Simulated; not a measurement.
# CrF6Na2Be, a composed functional: a self-consistent calculation at fixed positions

Program: an electronic-structure code (development build), plane waves with its own PAW datasets. The cell is a known structure type with other elements put in, at an estimated volume. It was generated, and needn't be a real material.

## Input

Lengths are in Å, energies in eV and positions fractional. Keys for the starting density, mixing and convergence are left out.

```yaml
crystal:
  lattice:
    - [0.0, 3.710932, 3.710932]
    - [3.710932, 0.0, 3.710932]
    - [3.710932, 3.710932, 0.0]
  atoms:
    - { symbol: Cr, position: [0.0, 0.0, 0.0] }
    - { symbol: F, position: [0.7707, 0.2293, 0.2293] }
    - { symbol: F, position: [0.2293, 0.7707, 0.2293] }
    - { symbol: F, position: [0.2293, 0.7707, 0.7707] }
    - { symbol: F, position: [0.7707, 0.2293, 0.7707] }
    - { symbol: F, position: [0.2293, 0.2293, 0.7707] }
    - { symbol: F, position: [0.7707, 0.7707, 0.2293] }
    - { symbol: Na, position: [0.25, 0.25, 0.25] }
    - { symbol: Na, position: [0.75, 0.75, 0.75] }
    - { symbol: Be, position: [0.5, 0.5, 0.5] }
kpoints:
  mp_grid: { grid: [3, 3, 3], shift: [0, 0, 0] }
magnetization:
  spin_polarized: false
scf:
  occupations: { method: fermi_dirac, width: 0.1093 }
hamiltonian:
  pseudopotentials: { kind: paw }
  xc: { preset: r2scan0, exx: 0.085 }
basis:
  ecutwfc: 500
```

## Result

The hybrid ran on the mesh above. Its free energy and density were then corrected to a 4×4×4 mesh, by adding the change that an r2SCAN run showed between the two meshes.

- Free energy: -11311.7478 eV per cell, -1131.1748 eV per atom (its zero depends on the PAW datasets)
- Valence electrons: 76
- k-points at the start of the run: 4
- Spin: not polarised

Electrons near each atom are the smooth valence density's integral over a sphere (radii in Å: Cr 1.40, F 0.96, Na 1.40, Be 1.31). The spheres may overlap, only waves up to 11 Å⁻¹ are summed, and the values aren't ionic charges.

| Atom | Electrons |
|---|---|
| Cr 1 | 18.16 |
| F 2 | 6.88 |
| F 3 | 6.88 |
| F 4 | 6.88 |
| F 5 | 6.88 |
| F 6 | 6.88 |
| F 7 | 6.88 |
| Na 8 | 8.24 |
| Na 9 | 8.24 |
| Be 10 | 1.53 |

Long-wave Fourier components of the smooth valence density, as its integral over the cell times exp(-iG·r), in electrons:

| h k l | d, Å | Re | Im |
|---|---|---|---|
| 0 0 1 | 4.285 | 15.3 | 0.00 |
| 0 1 0 | 4.285 | 15.3 | 0.00 |
| 1 0 0 | 4.285 | 15.3 | 0.00 |
| 1 1 1 | 4.285 | 15.3 | 0.00 |
| 0 1 1 | 3.711 | 9.25 | 0.00 |
| 1 0 1 | 3.711 | 9.25 | 0.00 |
| 1 1 0 | 3.711 | 9.25 | 0.00 |
| 0 1 -1 | 2.624 | 11.8 | 0.00 |
| 1 0 -1 | 2.624 | 11.8 | 0.00 |
| 1 1 2 | 2.624 | 11.8 | 0.00 |
| 1 2 1 | 2.624 | 11.8 | 0.00 |
| 1 -1 0 | 2.624 | 11.8 | 0.00 |
| 2 1 1 | 2.624 | 11.8 | 0.00 |
| 0 1 2 | 2.238 | 6.48 | 0.00 |

This state isn't known to be the ground state.
